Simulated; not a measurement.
# Pb2Re2P2, a composed functional +U: a self-consistent calculation at fixed positions

Program: an electronic-structure code (development build), plane waves with its own PAW datasets. The cell is a known structure type with other elements put in, at an estimated volume. It was generated, and needn't be a real material.

## Input

Lengths are in Å, energies in eV and positions fractional. Keys for the starting density, mixing and convergence are left out.

```yaml
crystal:
  lattice:
    - [4.295455, 0.0, 0.0]
    - [0.0, 4.295455, 0.0]
    - [0.0, 0.0, 7.163446]
  atoms:
    - { symbol: Pb, position: [0.0, 0.0, 0.0] }
    - { symbol: Pb, position: [0.5, 0.5, 0.0] }
    - { symbol: Re, position: [0.5, 0.0, 0.659], spin: 2.0 }
    - { symbol: Re, position: [0.0, 0.5, 0.341], spin: 2.0 }
    - { symbol: P, position: [0.5, 0.0, 0.219] }
    - { symbol: P, position: [0.0, 0.5, 0.781] }
kpoints:
  mp_grid: { grid: [4, 4, 3], shift: [0.0, 0.0, 0.0] }
magnetization:
  spin_polarized: true
scf:
  occupations: { method: fermi_dirac }
hamiltonian:
  pseudopotentials: { kind: paw }
  xc: { exchange: { pbe: 0.89, slater: 0.11 }, correlation: pbe }
  hubbard:
    sites: [{ species: Re, l: d, u_eff: 1.02 }]
    projectors: all-electron-ortho-atomic
basis:
  ecutwfc: 420
```

## Result

- Free energy: -46870.9260 eV per cell, -7811.8210 eV per atom (its zero depends on the PAW datasets)
- Energy extrapolated to zero smearing: -46870.8703 eV per cell
- Valence electrons: 68
- k-points at the start of the run: 26 (the crystal's symmetry wasn't imposed)
- Spin: collinear
- Total spin moment of the cell: about 0.0 μB

Electrons near each atom are the smooth valence density's integral over a sphere (radii in Å: Pb 1.40, Re 1.40, P 1.39). The spheres may overlap, only waves up to 11 Å⁻¹ are summed, and the values aren't ionic charges. The spin moments are the program's own, from other spheres that don't overlap.

| Atom | Electrons | Spin moment, μB |
|---|---|---|
| Pb 1 | 12.31 | 0.00 |
| Pb 2 | 12.31 | 0.00 |
| Re 3 | 13.00 | 3.26 |
| Re 4 | 13.00 | -3.26 |
| P 5 | 4.47 | 0.07 |
| P 6 | 4.47 | -0.07 |

Long-wave Fourier components of the smooth valence density, as its integral over the cell times exp(-iG·r), in electrons:

| h k l | d, Å | Re | Im |
|---|---|---|---|
| 0 0 1 | 7.163 | 11.8 | 0.00 |
| 0 1 1 | 3.684 | 0.00 | 11.6 |
| 0 1 -1 | 3.684 | 0.00 | -11.6 |
| 1 0 1 | 3.684 | 0.00 | -11.6 |
| 1 0 -1 | 3.684 | 0.00 | 11.6 |
| 0 0 2 | 3.582 | 5.12 | 0.00 |
| 1 1 0 | 3.037 | -4.98 | 0.00 |
| 1 -1 0 | 3.037 | -4.98 | 0.00 |
| 1 1 1 | 2.796 | 21.3 | 0.00 |
| 1 1 -1 | 2.796 | 21.3 | 0.00 |
| 1 -1 1 | 2.796 | 21.3 | 0.00 |
| 1 -1 -1 | 2.796 | 21.3 | 0.00 |
| 0 1 2 | 2.751 | 0.00 | -14.5 |
| 0 1 -2 | 2.751 | 0.00 | 14.5 |

This state isn't known to be the ground state.
